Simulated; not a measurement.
# Os4Bi8, r2SCAN: a self-consistent calculation at fixed positions

Program: an electronic-structure code (development build), plane waves with its own PAW datasets. The cell is a known structure type with other elements put in, then strained and with its atoms displaced. It was generated, and needn't be a real material.

## Input

Lengths are in Å, energies in eV and positions fractional. Keys for the starting density, mixing and convergence are left out.

```yaml
crystal:
  lattice:
    - [6.386797, 0.067631, 0.015536]
    - [0.067631, 6.197422, 0.046091]
    - [0.015536, 0.046091, 6.260834]
  atoms:
    - { symbol: Os, position: [0.007573, 0.999396, 0.990342] }
    - { symbol: Os, position: [0.484114, 0.992437, 0.507144] }
    - { symbol: Os, position: [0.500924, 0.498925, 0.99343] }
    - { symbol: Os, position: [0.004737, 0.493713, 0.489664] }
    - { symbol: Bi, position: [0.631204, 0.618637, 0.612948] }
    - { symbol: Bi, position: [0.876429, 0.358201, 0.116002] }
    - { symbol: Bi, position: [0.129888, 0.88121, 0.381666] }
    - { symbol: Bi, position: [0.366321, 0.122659, 0.890454] }
    - { symbol: Bi, position: [0.38144, 0.371541, 0.378376] }
    - { symbol: Bi, position: [0.121335, 0.624513, 0.876159] }
    - { symbol: Bi, position: [0.883766, 0.104772, 0.631075] }
    - { symbol: Bi, position: [0.606504, 0.8719, 0.121603] }
kpoints:
  mp_grid: { grid: [3, 3, 3], shift: [0.0, 0.5, 0.5] }
magnetization:
  spin_polarized: false
scf:
  occupations: { method: fermi_dirac }
  lower_state_search: "off"
hamiltonian:
  pseudopotentials: { kind: paw }
  xc: r2scan
basis:
  ecutwfc: 500
```

## Result

- Free energy: -144865.0596 eV per cell, -12072.0883 eV per atom (its zero depends on the PAW datasets)
- Energy extrapolated to zero smearing: -144864.9071 eV per cell
- Valence electrons: 184
- k-points at the start of the run: 14
- Spin: not polarised

Electrons near each atom are the smooth valence density's integral over a sphere (radii in Å: Os 1.40, Bi 1.40). The spheres may overlap, only waves up to 11 Å⁻¹ are summed, and the values aren't ionic charges.

| Atom | Electrons |
|---|---|
| Os 1 | 15.50 |
| Os 2 | 15.35 |
| Os 3 | 15.31 |
| Os 4 | 15.25 |
| Bi 5 | 13.25 |
| Bi 6 | 13.25 |
| Bi 7 | 13.30 |
| Bi 8 | 13.33 |
| Bi 9 | 13.25 |
| Bi 10 | 13.22 |
| Bi 11 | 13.27 |
| Bi 12 | 13.22 |

Long-wave Fourier components of the smooth valence density, as its integral over the cell times exp(-iG·r), in electrons:

| h k l | d, Å | Re | Im |
|---|---|---|---|
| 1 0 0 | 6.386 | 0.06 | -3.93 |
| 0 0 1 | 6.260 | 0.72 | 1.09 |
| 0 1 0 | 6.196 | 2.16 | -0.26 |
| 1 1 0 | 4.495 | 1.19 | -4.65 |
| 1 0 1 | 4.481 | -0.81 | 2.37 |
| 1 0 -1 | 4.460 | 0.69 | -1.97 |
| 0 1 1 | 4.436 | -0.56 | -0.63 |
| 1 -1 0 | 4.400 | 1.48 | -1.31 |
| 0 1 -1 | 4.372 | 1.79 | -3.36 |
| 1 1 1 | 3.676 | 15.0 | 1.36 |
| 1 1 -1 | 3.627 | 17.9 | -1.59 |
| 1 -1 -1 | 3.612 | 13.8 | -1.71 |
| 1 -1 1 | 3.587 | 14.4 | 3.54 |
| 2 0 0 | 3.193 | 40.9 | 0.46 |

This state isn't known to be the ground state.
